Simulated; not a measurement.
# Sc2In2Ag4, PBE with spin-orbit coupling: a self-consistent calculation at fixed positions

Program: an electronic-structure code (development build), plane waves with its own PAW datasets. The cell is strained, with displaced atoms. It was generated, and needn't be a real material.

## Input

Lengths are in Å, energies in eV and positions fractional. Keys for the starting density, mixing and convergence are left out.

```yaml
crystal:
  lattice:
    - [-6.909628, 3.436025, 3.401065]
    - [3.471412, -0.018857, 3.453118]
    - [3.43737, 3.385953, 0.015184]
  atoms:
    - { symbol: Sc, position: [0.268203, 0.802572, 0.732214] }
    - { symbol: Sc, position: [0.798394, 0.36181, 0.125693] }
    - { symbol: In, position: [0.057799, 0.054082, 0.954805] }
    - { symbol: In, position: [0.485888, 0.475161, 0.461494] }
    - { symbol: Ag, position: [0.13645, 0.402237, 0.328235] }
    - { symbol: Ag, position: [0.660011, 0.889578, 0.88238] }
    - { symbol: Ag, position: [0.388359, 0.181181, 0.180073] }
    - { symbol: Ag, position: [0.849567, 0.557809, 0.587434] }
kpoints:
  mp_grid: { grid: [3, 4, 5], shift: [0.5, 0.5, 0.0] }
magnetization:
  noncollinear: true
  spin_orbit: true
scf:
  occupations: { method: gaussian, width: 0.2568 }
hamiltonian:
  pseudopotentials: { kind: paw_fr }
  xc: pbe
basis:
  ecutwfc: 420
```

## Result

- Free energy: -45842.5580 eV per cell, -5730.3197 eV per atom (its zero depends on the PAW datasets)
- Energy extrapolated to zero smearing: -45842.5020 eV per cell
- Valence electrons: 124
- k-points at the start of the run: 30
- Spin: spinor wavefunctions, with every site's spin moment under 0.01 μB

Electrons near each atom are the smooth valence density's integral over a sphere (radii in Å: Sc 1.40, In 1.40, Ag 1.40). The spheres may overlap, only waves up to 11 Å⁻¹ are summed, and the values aren't ionic charges.

| Atom | Electrons |
|---|---|
| Sc 1 | 9.50 |
| Sc 2 | 9.65 |
| In 3 | 11.55 |
| In 4 | 11.72 |
| Ag 5 | 18.23 |
| Ag 6 | 18.08 |
| Ag 7 | 18.37 |
| Ag 8 | 18.19 |

Long-wave Fourier components of the smooth valence density, as the integral over the cell of the density times exp(-iG·r), in electrons:

| h k l | d, Å | Re | Im |
|---|---|---|---|
| 1 0 0 | 7.922 | 0.06 | -1.13 |
| 0 1 0 | 4.158 | -11.5 | -10.6 |
| 1 -1 -1 | 4.158 | 5.83 | 13.9 |
| 0 0 1 | 4.100 | 2.17 | -6.25 |
| 1 -1 0 | 3.989 | 4.53 | -4.65 |
| 2 0 0 | 3.961 | -8.32 | 2.20 |
| 0 1 1 | 3.960 | 2.40 | 10.5 |
| 1 0 -1 | 3.937 | 16.1 | 0.90 |
| 2 -1 -1 | 3.454 | -24.2 | -6.33 |
| 1 1 0 | 3.436 | -25.9 | -6.59 |
| 1 0 1 | 3.403 | -22.4 | 6.29 |
| 2 -1 0 | 3.167 | -6.06 | -1.95 |
| 2 0 -1 | 3.140 | -8.48 | -2.67 |
| 1 1 1 | 3.138 | 10.8 | 10.7 |

This state isn't known to be the ground state.
